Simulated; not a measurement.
# Si3Al2Sr2, a composed functional: a self-consistent calculation at fixed positions

Program: an electronic-structure code (development build), plane waves with its own PAW datasets. The cell is a crystal's, with a point defect. It was generated, and needn't be a real material.

## Input

Lengths are in Å, energies in eV and positions fractional. Keys for the starting density, mixing and convergence are left out.

```yaml
crystal:
  lattice:
    - [0.032696, 0.020472, 4.656291]
    - [3.998802, -0.047319, 0.02758]
    - [1.872657, 9.039443, -2.274068]
  atoms:
    - { symbol: Si, position: [0.381134, 0.621433, 0.737818] }
    - { symbol: Si, position: [0.661206, 0.42226, 0.26589] }
    - { symbol: Al, position: [0.425366, 0.0449, 0.872321] }
    - { symbol: Al, position: [0.629295, 0.851724, 0.134232] }
    - { symbol: Sr, position: [0.965138, 0.451052, 0.000637] }
    - { symbol: Sr, position: [0.224161, 0.762004, 0.392833] }
    - { symbol: Si, position: [0.790099, 0.144147, 0.645029] }
kpoints:
  mp_grid: { grid: [3, 3, 1], shift: [0, 0, 0] }
magnetization:
  spin_polarized: false
scf:
  occupations: { method: fermi_dirac }
hamiltonian:
  pseudopotentials: { kind: paw }
  xc:
    exchange: pbe
    correlation: pbe
    exx: [{ coeff: 0.191, omega: 0.81 }, { coeff: 0.031 }]
basis:
  ecutwfc: 420
```

## Result

The hybrid ran on the mesh above. Its free energy and density were then corrected to a 4×5×2 mesh, by adding the change that a PBE run showed between the two meshes.

- Free energy: -10072.8199 eV per cell, -1438.9743 eV per atom (its zero depends on the PAW datasets)
- Valence electrons: 38
- k-points at the start of the run: 5
- Spin: not polarised

Electrons near each atom are the smooth valence density's integral over a sphere (radii in Å: Si 1.40, Al 1.40, Sr 1.40). The spheres may overlap, only waves up to 11 Å⁻¹ are summed, and the values aren't ionic charges.

| Atom | Electrons |
|---|---|
| Si 1 | 3.29 |
| Si 2 | 3.58 |
| Al 3 | 2.37 |
| Al 4 | 2.69 |
| Sr 5 | 8.14 |
| Sr 6 | 8.06 |
| Si 7 | 2.72 |

Long-wave Fourier components of the smooth valence density, as its integral over the cell times exp(-iG·r), in electrons:

| h k l | d, Å | Re | Im |
|---|---|---|---|
| 0 0 1 | 9.071 | 2.71 | -2.97 |
| 0 0 2 | 4.536 | 2.76 | 4.38 |
| 1 0 0 | 4.520 | 2.84 | -2.01 |
| 1 0 -1 | 4.500 | 4.93 | 6.37 |
| 0 1 0 | 3.924 | -5.61 | 3.87 |
| 0 1 1 | 3.884 | -1.69 | -3.91 |
| 1 0 1 | 3.705 | 2.60 | 4.12 |
| 1 0 -2 | 3.673 | 0.23 | -1.01 |
| 0 1 -1 | 3.372 | -7.85 | -5.77 |
| 0 1 2 | 3.299 | -7.63 | -0.68 |
| 1 1 0 | 3.054 | 2.66 | -2.37 |
| 0 0 3 | 3.024 | 7.38 | -3.64 |
| 1 -1 -1 | 3.012 | 2.02 | -0.98 |
| 1 1 -1 | 2.906 | -7.97 | -0.84 |

This state isn't known to be the ground state.
